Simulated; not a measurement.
# VF3K, PBE with spin-orbit coupling: a self-consistent calculation at fixed positions

Program: an electronic-structure code (development build), plane waves with its own PAW datasets. The cell is strained, with displaced atoms. It was generated, and needn't be a real material.

## Input

Lengths are in Å, energies in eV and positions fractional. Keys for the starting density, mixing and convergence are left out.

```yaml
crystal:
  lattice:
    - [4.075523, 0.037874, 0.10527]
    - [0.037874, 4.162541, -0.06511]
    - [0.10527, -0.06511, 3.960134]
  atoms:
    - { symbol: V, position: [0.539646, 0.475977, 0.501671], spin: 2, spin_axis: [0.99962, 0.00929, 0.02582] }
    - { symbol: F, position: [0.491507, 0.521601, 0.95356] }
    - { symbol: F, position: [0.985554, 0.505639, 0.490665] }
    - { symbol: F, position: [0.487866, 0.006324, 0.483036] }
    - { symbol: K, position: [0.042622, 0.984332, 0.002612] }
kpoints:
  mp_grid: { grid: [5, 4, 5], shift: [0.5, 0.5, 0.0] }
magnetization:
  noncollinear: true
  spin_orbit: true
scf:
  occupations: { method: gaussian, width: 0.0509 }
hamiltonian:
  pseudopotentials: { kind: paw_fr }
  xc: pbe
basis:
  ecutwfc: 420
```

## Result

The moments were held by a constraint that the input above leaves out: spin_locking {"lock_directions": true}.

- Free energy: -6879.2226 eV per cell, -1375.8445 eV per atom (its zero depends on the PAW datasets)
- Energy extrapolated to zero smearing: -6879.2226 eV per cell
- Valence electrons: 43
- k-points at the start of the run: 100
- Spin: spinor wavefunctions
- Total spin moment of the cell: about (3.0, 0.0, 0.1) μB

Electrons near each atom are the smooth valence density's integral over a sphere (radii in Å: V 1.40, F 0.96, K 1.40). The spheres may overlap, only waves up to 11 Å⁻¹ are summed, and the values aren't ionic charges. The spin moments are the program's own, under a smooth weight round each atom that overlaps its neighbours', so an atom can show some of a neighbour's spin and they needn't add up to the total.

| Atom | Electrons | Spin moment (x, y, z), μB |
|---|---|---|
| V 1 | 13.08 | 2.37, 0.02, 0.06 |
| F 2 | 6.80 | 0.35, 0.00, 0.01 |
| F 3 | 6.78 | 0.31, 0.00, 0.01 |
| F 4 | 6.74 | 0.23, 0.00, 0.01 |
| K 5 | 7.86 | 0.01, 0.00, 0.00 |

Long-wave Fourier components of the smooth valence density, as its integral over the cell times exp(-iG·r), in electrons:

| h k l | d, Å | Re | Im |
|---|---|---|---|
| 0 1 0 | 4.160 | -9.74 | -0.07 |
| 1 0 0 | 4.071 | -9.76 | 0.53 |
| 0 0 1 | 3.954 | -9.99 | 0.74 |
| 1 1 0 | 2.939 | 7.72 | -2.61 |
| 1 0 1 | 2.914 | 7.57 | -5.19 |
| 0 1 -1 | 2.914 | 8.14 | 4.45 |
| 1 -1 0 | 2.881 | 6.66 | -5.26 |
| 0 1 1 | 2.820 | 7.50 | 0.47 |
| 1 0 -1 | 2.764 | 7.14 | -2.14 |
| 1 -1 1 | 2.398 | 10.7 | 5.54 |
| 1 1 1 | 2.376 | 10.8 | 2.26 |
| 1 1 -1 | 2.342 | 10.5 | -2.03 |
| 1 -1 -1 | 2.265 | 10.7 | 1.23 |
| 0 2 0 | 2.080 | 21.3 | 0.69 |
